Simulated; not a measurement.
# DyAs4Cu2, r2SCAN: a self-consistent calculation at fixed positions

Program: an electronic-structure code (development build), plane waves with its own PAW datasets. The cell is a crystal's, with a point defect. It was generated, and needn't be a real material.

## Input

Lengths are in Å, energies in eV and positions fractional. Keys for the starting density, mixing and convergence are left out.

```yaml
crystal:
  lattice:
    - [3.717028, -0.026461, 0.117291]
    - [-0.026461, 3.782401, -0.01092]
    - [0.297364, -0.027686, 9.742919]
  atoms:
    - { symbol: Dy, position: [0.718423, 0.719405, 0.7289], spin: 5.0 }
    - { symbol: As, position: [0.741451, 0.264704, 0.00517], spin: 0.0 }
    - { symbol: As, position: [0.260754, 0.760563, 0.991656], spin: 0.0 }
    - { symbol: As, position: [0.701882, 0.744786, 0.364833], spin: 0.0 }
    - { symbol: As, position: [0.193633, 0.280172, 0.683613], spin: 0.0 }
    - { symbol: Cu, position: [0.792051, 0.267528, 0.498615], spin: 1.0 }
    - { symbol: Cu, position: [0.226719, 0.798633, 0.515085], spin: 1.0 }
kpoints:
  mp_grid: { grid: [5, 5, 2], shift: [0.5, 0.5, 0.0] }
magnetization:
  spin_polarized: true
scf:
  occupations: { method: fermi_dirac }
hamiltonian:
  pseudopotentials: { kind: paw }
  xc: r2scan
basis:
  ecutwfc: 500
```

## Result

- Free energy: -43339.5212 eV per cell, -6191.3602 eV per atom (its zero depends on the PAW datasets)
- Energy extrapolated to zero smearing: -43339.4474 eV per cell
- Valence electrons: 118
- k-points at the start of the run: 26
- Spin: collinear
- Total spin moment of the cell: about 4.7 μB

Electrons near each atom are the smooth valence density's integral over a sphere (radii in Å: Dy 1.40, As 1.40, Cu 1.40). The spheres may overlap, only waves up to 11 Å⁻¹ are summed, and the values aren't ionic charges. The spin moments are the program's own, from other spheres that don't overlap.

| Atom | Electrons | Spin moment, μB |
|---|---|---|
| Dy 1 | 18.14 | 4.83 |
| As 2 | 13.93 | -0.02 |
| As 3 | 13.99 | -0.02 |
| As 4 | 14.16 | -0.03 |
| As 5 | 14.59 | -0.03 |
| Cu 6 | 18.99 | -0.02 |
| Cu 7 | 19.06 | -0.02 |

Long-wave Fourier components of the smooth valence density, as its integral over the cell times exp(-iG·r), in electrons:

| h k l | d, Å | Re | Im |
|---|---|---|---|
| 0 0 1 | 9.729 | -26.0 | 22.9 |
| 0 0 2 | 4.864 | 32.8 | -3.55 |
| 0 1 0 | 3.782 | -2.61 | 13.8 |
| 1 0 0 | 3.712 | 2.82 | 13.8 |
| 1 0 1 | 3.542 | -0.30 | -0.85 |
| 0 1 -1 | 3.531 | -3.98 | -0.19 |
| 0 1 1 | 3.519 | 0.42 | -7.78 |
| 1 0 -1 | 3.398 | -12.9 | -7.54 |
| 0 0 3 | 3.243 | 15.2 | -17.0 |
| 1 0 2 | 3.043 | -9.54 | -12.2 |
| 0 1 -2 | 2.993 | 18.9 | -8.29 |
| 0 1 2 | 2.978 | -6.70 | -6.24 |
| 1 0 -2 | 2.866 | 19.0 | -1.36 |
| 1 -1 0 | 2.668 | -16.1 | 2.12 |

This state isn't known to be the ground state. An open f shell has many self-consistent states, and a run often ends in a higher one.
